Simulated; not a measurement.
# Na6Br2Fe8, r2SCAN: a self-consistent calculation at fixed positions

Program: an electronic-structure code (development build), plane waves with its own PAW datasets. The cell is a known structure type with other elements put in, at an estimated volume. It was generated, and needn't be a real material.

## Input

Lengths are in Å, energies in eV and positions fractional. Keys for the starting density, mixing and convergence are left out.

```yaml
crystal:
  lattice:
    - [6.613608, 0.0, 0.0]
    - [0.0, 6.613608, 0.0]
    - [0.0, 0.0, 6.731934]
  atoms:
    - { symbol: Na, position: [0.0, 0.5, 0.4281] }
    - { symbol: Na, position: [0.5, 0.0, 0.5719] }
    - { symbol: Na, position: [0.5, 0.0, 0.0719] }
    - { symbol: Na, position: [0.0, 0.5, 0.9281] }
    - { symbol: Na, position: [0.0, 0.0, 0.0] }
    - { symbol: Na, position: [0.5, 0.5, 0.5] }
    - { symbol: Br, position: [0.0, 0.0, 0.5] }
    - { symbol: Br, position: [0.5, 0.5, 0.0] }
    - { symbol: Fe, position: [0.31409, 0.34547, 0.16605] }
    - { symbol: Fe, position: [0.34547, 0.68591, 0.83395] }
    - { symbol: Fe, position: [0.68591, 0.65453, 0.16605] }
    - { symbol: Fe, position: [0.65453, 0.31409, 0.83395] }
    - { symbol: Fe, position: [0.81409, 0.15453, 0.33395] }
    - { symbol: Fe, position: [0.84547, 0.81409, 0.66605] }
    - { symbol: Fe, position: [0.18591, 0.84547, 0.33395] }
    - { symbol: Fe, position: [0.15453, 0.18591, 0.66605] }
kpoints:
  mp_grid: { grid: [3, 3, 3], shift: [0.0, 0.0, 0.5] }
magnetization:
  spin_polarized: false
scf:
  occupations: { method: fermi_dirac }
  lower_state_search: "off"
hamiltonian:
  pseudopotentials: { kind: paw }
  xc: r2scan
basis:
  ecutwfc: 500
```

## Result

- Free energy: -50368.2118 eV per cell, -3148.0132 eV per atom (its zero depends on the PAW datasets)
- Energy extrapolated to zero smearing: -50367.5846 eV per cell
- Valence electrons: 196
- k-points at the start of the run: 6
- Spin: not polarised

Electrons near each atom are the smooth valence density's integral over a sphere (radii in Å: Na 1.40, Br 1.40, Fe 1.40). The spheres may overlap, only waves up to 11 Å⁻¹ are summed, and the values aren't ionic charges.

| Atom | Electrons |
|---|---|
| Na 1 | 8.49 |
| Na 2 | 8.49 |
| Na 3 | 8.49 |
| Na 4 | 8.49 |
| Na 5 | 8.45 |
| Na 6 | 8.45 |
| Br 7 | 8.38 |
| Br 8 | 8.38 |
| Fe 9 | 15.86 |
| Fe 10 | 15.86 |
| Fe 11 | 15.86 |
| Fe 12 | 15.86 |
| Fe 13 | 15.86 |
| Fe 14 | 15.86 |
| Fe 15 | 15.86 |
| Fe 16 | 15.86 |

Long-wave Fourier components of the smooth valence density, as its integral over the cell times exp(-iG·r), in electrons:

| h k l | d, Å | Re | Im |
|---|---|---|---|
| 0 1 1 | 4.718 | -20.7 | 0.00 |
| 0 1 -1 | 4.718 | -20.7 | 0.00 |
| 1 0 1 | 4.718 | -20.7 | 0.00 |
| 1 0 -1 | 4.718 | -20.7 | 0.00 |
| 1 1 0 | 4.676 | 18.5 | 0.00 |
| 1 -1 0 | 4.676 | 18.5 | 0.00 |
| 0 0 2 | 3.366 | -9.89 | 0.00 |
| 0 2 0 | 3.307 | -2.66 | 0.00 |
| 2 0 0 | 3.307 | -2.66 | 0.00 |
| 0 1 2 | 3.000 | 0.00 | -14.0 |
| 0 1 -2 | 3.000 | 0.00 | 14.0 |
| 1 0 2 | 3.000 | 0.00 | 14.0 |
| 1 0 -2 | 3.000 | 0.00 | -14.0 |
| 0 2 1 | 2.968 | 0.00 | -13.0 |

This state isn't known to be the ground state.
